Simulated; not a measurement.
# Tl3La, r2SCAN: a self-consistent calculation at fixed positions

Program: an electronic-structure code (development build), plane waves with its own PAW datasets. The cell is strained, with displaced atoms. It was generated, and needn't be a real material.

## Input

Lengths are in Å, energies in eV and positions fractional. Keys for the starting density, mixing and convergence are left out.

```yaml
crystal:
  lattice:
    - [4.88116, -0.026597, 0.061388]
    - [-0.026597, 4.886366, 0.004573]
    - [0.061388, 0.004573, 4.845357]
  atoms:
    - { symbol: Tl, position: [0.963512, 0.507257, 0.46791] }
    - { symbol: Tl, position: [0.472094, 0.975144, 0.511908] }
    - { symbol: Tl, position: [0.535886, 0.469854, 0.946117] }
    - { symbol: La, position: [0.943551, 0.962192, 0.033753] }
kpoints:
  mp_grid: { grid: [4, 4, 4], shift: [0.0, 0.5, 0.0] }
magnetization:
  spin_polarized: false
scf:
  occupations: { method: fermi_dirac }
  lower_state_search: "off"
hamiltonian:
  pseudopotentials: { kind: paw }
  xc: r2scan
basis:
  ecutwfc: 500
```

## Result

- Free energy: -40641.6966 eV per cell, -10160.4241 eV per atom (its zero depends on the PAW datasets)
- Energy extrapolated to zero smearing: -40641.6641 eV per cell
- Valence electrons: 50
- k-points at the start of the run: 32
- Spin: not polarised

Electrons near each atom are the smooth valence density's integral over a sphere (radii in Å: Tl 1.40, La 1.40). The spheres may overlap, only waves up to 11 Å⁻¹ are summed, and the values aren't ionic charges.

| Atom | Electrons |
|---|---|
| Tl 1 | 11.36 |
| Tl 2 | 11.33 |
| Tl 3 | 11.36 |
| La 4 | 8.21 |

Long-wave Fourier components of the smooth valence density, as its integral over the cell times exp(-iG·r), in electrons:

| h k l | d, Å | Re | Im |
|---|---|---|---|
| 0 1 0 | 4.886 | -2.99 | 1.82 |
| 1 0 0 | 4.880 | -3.19 | 5.24 |
| 0 0 1 | 4.844 | -3.39 | 0.53 |
| 1 0 1 | 3.482 | -2.42 | -2.71 |
| 1 -1 0 | 3.472 | -3.51 | -4.95 |
| 0 1 1 | 3.444 | -2.09 | -3.27 |
| 0 1 -1 | 3.437 | -3.55 | -0.47 |
| 1 1 0 | 3.434 | -3.40 | -1.58 |
| 1 0 -1 | 3.395 | -2.92 | 8.49 |
| 1 -1 1 | 2.844 | 22.3 | 1.79 |
| 1 1 1 | 2.827 | 21.6 | 7.28 |
| 1 -1 -1 | 2.800 | 20.6 | -2.20 |
| 1 1 -1 | 2.776 | 20.3 | 2.48 |
| 0 2 0 | 2.443 | 17.6 | 4.29 |

This state isn't known to be the ground state.
